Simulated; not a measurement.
# AgHf3N, PBE: a self-consistent calculation at fixed positions

Program: an electronic-structure code (development build), plane waves with its own PAW datasets. The cell is a known structure type with other elements put in, then strained and with its atoms displaced. It was generated, and needn't be a real material.

## Input

Lengths are in Å, energies in eV and positions fractional. Keys for the starting density, mixing and convergence are left out.

```yaml
crystal:
  lattice:
    - [4.497068, 0.020765, 0.053292]
    - [0.020765, 4.444612, 0.031962]
    - [0.053292, 0.031962, 4.412014]
  atoms:
    - { symbol: Ag, position: [0.013168, 0.007324, 0.0019] }
    - { symbol: Hf, position: [0.994178, 0.504012, 0.497186] }
    - { symbol: Hf, position: [0.506581, 0.0005, 0.507795] }
    - { symbol: Hf, position: [0.494174, 0.495763, 0.006084] }
    - { symbol: "N", position: [0.497469, 0.496149, 0.48855] }
kpoints:
  mp_grid: { grid: [4, 4, 4], shift: [0.5, 0.5, 0.5] }
magnetization:
  spin_polarized: false
scf:
  occupations: { method: fermi_dirac, width: 0.024 }
  lower_state_search: "off"
hamiltonian:
  pseudopotentials: { kind: paw }
  xc: pbe
basis:
  ecutwfc: 420
```

## Result

- Free energy: -55141.9506 eV per cell, -11028.3901 eV per atom (its zero depends on the PAW datasets)
- Energy extrapolated to zero smearing: -55141.9426 eV per cell
- Valence electrons: 102
- k-points at the start of the run: 32
- Spin: not polarised

Electrons near each atom are the smooth valence density's integral over a sphere (radii in Å: Ag 1.40, Hf 1.40, N 1.02). The spheres may overlap, only waves up to 11 Å⁻¹ are summed, and the values aren't ionic charges.

| Atom | Electrons |
|---|---|
| Ag 1 | 18.16 |
| Hf 2 | 24.05 |
| Hf 3 | 24.08 |
| Hf 4 | 24.12 |
| N 5 | 5.09 |

Long-wave Fourier components of the smooth valence density, as its integral over the cell times exp(-iG·r), in electrons:

| h k l | d, Å | Re | Im |
|---|---|---|---|
| 1 0 0 | 4.496 | -9.78 | -0.48 |
| 0 1 0 | 4.444 | -9.71 | -0.92 |
| 0 0 1 | 4.411 | -9.64 | -0.63 |
| 1 0 1 | 3.187 | -1.47 | -3.51 |
| 1 1 0 | 3.175 | -1.46 | 0.19 |
| 0 1 1 | 3.153 | -1.37 | 0.60 |
| 1 -1 0 | 3.147 | -1.28 | -0.76 |
| 1 0 -1 | 3.112 | -1.31 | -2.65 |
| 0 1 -1 | 3.108 | -1.32 | -3.34 |
| 1 1 1 | 2.611 | 55.1 | -2.54 |
| 1 -1 1 | 2.570 | 54.4 | -1.29 |
| 1 -1 -1 | 2.554 | 54.2 | 1.56 |
| 1 1 -1 | 2.544 | 53.9 | 0.35 |
| 2 0 0 | 2.248 | 53.2 | -0.63 |

This state isn't known to be the ground state.
